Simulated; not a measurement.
# RuSr2H6, PBE: a self-consistent calculation at fixed positions

Program: an electronic-structure code (development build), plane waves with its own PAW datasets. The cell matches entry 1541263 of the Crystallography Open Database, at 1.043 times its volume per atom.

## Input

Lengths are in Å, energies in eV and positions fractional. Keys for the starting density, mixing and convergence are left out.

```yaml
crystal:
  lattice:
    - [0.0, 3.853718, 3.853718]
    - [3.853718, 0.0, 3.853718]
    - [3.853718, 3.853718, 0.0]
  atoms:
    - { symbol: Ru, position: [0.0, 0.0, 0.0] }
    - { symbol: Sr, position: [0.25, 0.25, 0.25] }
    - { symbol: Sr, position: [0.75, 0.75, 0.75] }
    - { symbol: H, position: [0.777, 0.223, 0.223] }
    - { symbol: H, position: [0.223, 0.777, 0.223] }
    - { symbol: H, position: [0.223, 0.777, 0.777] }
    - { symbol: H, position: [0.777, 0.223, 0.777] }
    - { symbol: H, position: [0.223, 0.223, 0.777] }
    - { symbol: H, position: [0.777, 0.777, 0.223] }
kpoints:
  mp_grid: { grid: [4, 4, 4], shift: [0.0, 0.0, 0.0] }
magnetization:
  spin_polarized: true
  magnetic_field: 20.87
scf:
  occupations: { method: fermi_dirac }
hamiltonian:
  pseudopotentials: { kind: paw }
  xc: pbe
basis:
  ecutwfc: 420
```

## Result

- Free energy: -13067.6322 eV per cell, -1451.9591 eV per atom (its zero depends on the PAW datasets)
- Energy extrapolated to zero smearing: -13067.6322 eV per cell
- Valence electrons: 42
- k-points at the start of the run: 8
- Spin: collinear, with every site's spin moment under 0.01 μB

Electrons near each atom are the smooth valence density's integral over a sphere (radii in Å: Ru 1.40, Sr 1.40, H 0.66). The spheres may overlap, only waves up to 11 Å⁻¹ are summed, and the values aren't ionic charges.

| Atom | Electrons |
|---|---|
| Ru 1 | 15.62 |
| Sr 2 | 8.01 |
| Sr 3 | 8.01 |
| H 4 | 0.68 |
| H 5 | 0.68 |
| H 6 | 0.68 |
| H 7 | 0.68 |
| H 8 | 0.68 |
| H 9 | 0.68 |

Long-wave Fourier components of the smooth valence density, as its integral over the cell times exp(-iG·r), in electrons:

| h k l | d, Å | Re | Im |
|---|---|---|---|
| 0 0 1 | 4.450 | 13.6 | 0.00 |
| 0 1 0 | 4.450 | 13.6 | 0.00 |
| 1 0 0 | 4.450 | 13.6 | 0.00 |
| 1 1 1 | 4.450 | 13.6 | 0.00 |
| 0 1 1 | 3.854 | 1.57 | 0.00 |
| 1 0 1 | 3.854 | 1.57 | 0.00 |
| 1 1 0 | 3.854 | 1.57 | 0.00 |
| 0 1 -1 | 2.725 | 15.7 | 0.00 |
| 1 0 -1 | 2.725 | 15.7 | 0.00 |
| 1 1 2 | 2.725 | 15.7 | 0.00 |
| 1 2 1 | 2.725 | 15.7 | 0.00 |
| 1 -1 0 | 2.725 | 15.7 | 0.00 |
| 2 1 1 | 2.725 | 15.7 | 0.00 |
| 0 1 2 | 2.324 | 6.88 | 0.00 |

This state isn't known to be the ground state.
